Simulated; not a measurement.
# V2O2, r2SCAN +U: a self-consistent calculation at fixed positions

Program: an electronic-structure code (development build), plane waves with its own PAW datasets. The cell is a known structure type with other elements put in, at an estimated volume. It was generated, and needn't be a real material.

## Input

Lengths are in Å, energies in eV and positions fractional. Keys for the starting density, mixing and convergence are left out.

```yaml
crystal:
  lattice:
    - [2.20178364, 2.20178364, 0.0]
    - [-2.20178364, 2.20178364, 0.0]
    - [0.0, 0.0, 4.40356729]
  atoms:
    - { symbol: V, position: [0.0, 0.0, 0.0], spin: 2.0 }
    - { symbol: V, position: [0.5, 0.5, 0.5], spin: 2.0 }
    - { symbol: O, position: [0.0, 0.0, 0.5] }
    - { symbol: O, position: [0.5, 0.5, 0.0] }
kpoints:
  mp_grid: { grid: [6, 6, 4], shift: [0.5, 0.5, 0.5] }
magnetization:
  spin_polarized: true
scf:
  occupations: { method: fermi_dirac }
hamiltonian:
  pseudopotentials: { kind: paw }
  xc: r2scan
  hubbard:
    sites: [{ species: V, l: d, u_eff: 4.63 }]
    projectors: all-electron-ortho-atomic
basis:
  ecutwfc: 500
```

## Result

- Free energy: -6971.9046 eV per cell, -1742.9762 eV per atom (its zero depends on the PAW datasets)
- Energy extrapolated to zero smearing: -6971.9046 eV per cell
- Valence electrons: 38
- k-points at the start of the run: 72 (the crystal's symmetry wasn't imposed)
- Spin: collinear
- Total spin moment of the cell: about 0.0 μB

Electrons near each atom are the smooth valence density's integral over a sphere (radii in Å: V 1.40, O 0.95). The spheres may overlap, only waves up to 11 Å⁻¹ are summed, and the values aren't ionic charges. The spin moments are the program's own, from other spheres that don't overlap.

| Atom | Electrons | Spin moment, μB |
|---|---|---|
| V 1 | 12.15 | -2.34 |
| V 2 | 12.15 | 2.34 |
| O 3 | 5.80 | 0.02 |
| O 4 | 5.80 | -0.02 |

Long-wave Fourier components of the smooth valence density, as its integral over the cell times exp(-iG·r), in electrons:

| h k l | d, Å | Re | Im |
|---|---|---|---|
| 0 1 1 | 2.542 | 6.78 | 0.00 |
| 0 1 -1 | 2.542 | 6.78 | 0.00 |
| 1 0 1 | 2.542 | 6.78 | 0.00 |
| 1 0 -1 | 2.542 | 6.78 | 0.00 |
| 0 0 2 | 2.202 | 19.8 | 0.00 |
| 1 1 0 | 2.202 | 19.9 | 0.00 |
| 1 -1 0 | 2.202 | 19.9 | 0.00 |
| 1 1 2 | 1.557 | 12.1 | 0.00 |
| 1 1 -2 | 1.557 | 12.1 | 0.00 |
| 1 -1 2 | 1.557 | 12.1 | 0.00 |
| 1 -1 -2 | 1.557 | 12.1 | 0.00 |
| 0 2 0 | 1.557 | 12.1 | 0.00 |
| 2 0 0 | 1.557 | 12.1 | 0.00 |
| 0 1 3 | 1.328 | 3.25 | 0.00 |

This state isn't known to be the ground state.
